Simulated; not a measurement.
# Cd2C2O6, a composed functional: a self-consistent calculation at fixed positions

Program: an electronic-structure code (development build), plane waves with its own PAW datasets. The cell is a known structure type with other elements put in, at an estimated volume, with no exact symmetry. It was generated, and needn't be a real material.

## Input

Lengths are in Å, energies in eV and positions fractional. Keys for the starting density, mixing and convergence are left out.

```yaml
crystal:
  lattice:
    - [4.97575037, -0.02730296, 0.01657986]
    - [-2.51151991, 4.35067073, -0.10849397]
    - [-2.47790989, 1.3347769, 5.21911374]
  atoms:
    - { symbol: Cd, position: [0.002669, 0.993702, 0.008483] }
    - { symbol: Cd, position: [0.507014, 0.512701, 0.502507] }
    - { symbol: C, position: [0.247884, 0.750661, 0.746155] }
    - { symbol: C, position: [0.745148, 0.249175, 0.243935] }
    - { symbol: O, position: [0.512198, 0.734293, 0.748114] }
    - { symbol: O, position: [0.27103, 0.037139, 0.755468] }
    - { symbol: O, position: [0.96092, 0.469129, 0.74175] }
    - { symbol: O, position: [0.481862, 0.234167, 0.258745] }
    - { symbol: O, position: [0.746437, 0.995549, 0.239525] }
    - { symbol: O, position: [0.032011, 0.529034, 0.25287] }
kpoints:
  mp_grid: { grid: [4, 4, 4], shift: [0.5, 0.5, 0.0] }
magnetization:
  spin_polarized: false
scf:
  occupations: { method: fermi_dirac }
  lower_state_search: "off"
hamiltonian:
  pseudopotentials: { kind: paw }
  xc: { exchange: rpbe, correlation: none }
basis:
  ecutwfc: 420
```

## Result

- Free energy: -20245.4501 eV per cell, -2024.5450 eV per atom (its zero depends on the PAW datasets)
- Energy extrapolated to zero smearing: -20245.4501 eV per cell
- Valence electrons: 84
- k-points at the start of the run: 32
- Spin: not polarised

Electrons near each atom are the smooth valence density's integral over a sphere (radii in Å: Cd 1.40, C 1.06, O 0.95). The spheres may overlap, only waves up to 11 Å⁻¹ are summed, and the values aren't ionic charges.

| Atom | Electrons |
|---|---|
| Cd 1 | 18.70 |
| Cd 2 | 18.78 |
| C 3 | 4.88 |
| C 4 | 5.43 |
| O 5 | 5.89 |
| O 6 | 5.80 |
| O 7 | 5.80 |
| O 8 | 5.94 |
| O 9 | 5.97 |
| O 10 | 5.82 |

Long-wave Fourier components of the smooth valence density, as its integral over the cell times exp(-iG·r), in electrons:

| h k l | d, Å | Re | Im |
|---|---|---|---|
| 0 0 1 | 5.256 | -0.18 | -0.65 |
| 0 1 0 | 4.229 | 0.08 | 0.77 |
| 1 -1 -1 | 4.149 | -0.05 | -1.81 |
| 1 0 0 | 4.126 | -1.01 | 0.50 |
| 1 -1 0 | 3.846 | 17.0 | -0.64 |
| 1 0 -1 | 3.800 | 18.7 | 0.94 |
| 0 1 1 | 3.725 | 19.4 | -2.66 |
| 0 1 -1 | 2.986 | 37.4 | 1.43 |
| 1 0 1 | 2.879 | 35.7 | -1.92 |
| 1 -1 -2 | 2.876 | 35.8 | 1.25 |
| 0 0 2 | 2.628 | -3.28 | -2.08 |
| 1 -1 1 | 2.586 | 0.48 | -0.20 |
| 1 0 -2 | 2.564 | -0.23 | 1.80 |
| 1 -2 -1 | 2.510 | 16.6 | 0.16 |

This state isn't known to be the ground state.
